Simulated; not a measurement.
# C2N2H6, r2SCAN: a self-consistent calculation at fixed positions

Program: an electronic-structure code (development build), plane waves with its own PAW datasets. The system is an isolated atom, molecule or cluster in a periodic box.

## Input

Lengths are in Å, energies in eV and positions fractional. Keys for the starting density, mixing and convergence are left out.

```yaml
crystal:
  lattice:
    - [14.353917, 0.0, 0.0]
    - [0.0, 13.270044, 0.0]
    - [0.0, 0.0, 13.268773]
  atoms:
    - { symbol: C, position: [0.423258279, 0.463244951, 0.454992978] }
    - { symbol: C, position: [0.480254265, 0.52580555, 0.530302347] }
    - { symbol: "N", position: [0.571033341, 0.477540833, 0.548101851] }
    - { symbol: "N", position: [0.631082373, 0.478953706, 0.481203982] }
    - { symbol: H, position: [0.368917627, 0.508449833, 0.424725563] }
    - { symbol: H, position: [0.395995774, 0.399050161, 0.495185205] }
    - { symbol: H, position: [0.469426478, 0.439735941, 0.399088372] }
    - { symbol: H, position: [0.489380208, 0.600949839, 0.498401181] }
    - { symbol: H, position: [0.440985557, 0.531537217, 0.600911628] }
    - { symbol: H, position: [0.616858949, 0.510684771, 0.412354814] }
kpoints:
  mp_grid: { grid: [1, 1, 1], shift: [0.0, 0.0, 0.0] }
magnetization:
  spin_polarized: false
scf:
  occupations: { method: fermi_dirac }
  lower_state_search: "off"
hamiltonian:
  pseudopotentials: { kind: paw }
  xc: r2scan
basis:
  ecutwfc: 500
```

## Result

- Free energy: -1367.7379 eV per cell, -136.7738 eV per atom (its zero depends on the PAW datasets)
- Energy extrapolated to zero smearing: -1367.7379 eV per cell
- Valence electrons: 24
- k-points at the start of the run: 1
- Spin: not polarised

Electrons near each atom are the smooth valence density's integral over a sphere (radii in Å: C 1.06, N 1.02, H 0.66). The spheres may overlap, only waves up to 11 Å⁻¹ are summed, and the values aren't ionic charges.

| Atom | Electrons |
|---|---|
| C 1 | 4.73 |
| C 2 | 4.72 |
| N 3 | 5.51 |
| N 4 | 5.51 |
| H 5 | 0.91 |
| H 6 | 0.90 |
| H 7 | 0.95 |
| H 8 | 0.89 |
| H 9 | 0.88 |
| H 10 | 0.96 |

Long-wave Fourier components of the smooth valence density, as its integral over the cell times exp(-iG·r), in electrons:

| h k l | d, Å | Re | Im |
|---|---|---|---|
| 1 0 0 | 14.354 | -20.0 | 2.32 |
| 0 1 0 | 13.270 | -22.7 | -1.77 |
| 0 0 1 | 13.269 | -22.3 | -0.34 |
| 1 1 0 | 9.744 | 19.1 | -1.15 |
| 1 -1 0 | 9.744 | 18.7 | -3.65 |
| 1 0 1 | 9.743 | 18.0 | -2.35 |
| 1 0 -1 | 9.743 | 19.2 | -2.27 |
| 0 1 1 | 9.383 | 20.6 | 1.93 |
| 0 1 -1 | 9.383 | 21.6 | 1.35 |
| 1 1 1 | 7.854 | -16.7 | 1.59 |
| 1 1 -1 | 7.854 | -18.8 | 0.91 |
| 1 -1 1 | 7.854 | -17.3 | 3.34 |
| 1 -1 -1 | 7.854 | -17.5 | 3.71 |
| 2 0 0 | 7.177 | 10.7 | -2.45 |

This state isn't known to be the ground state.
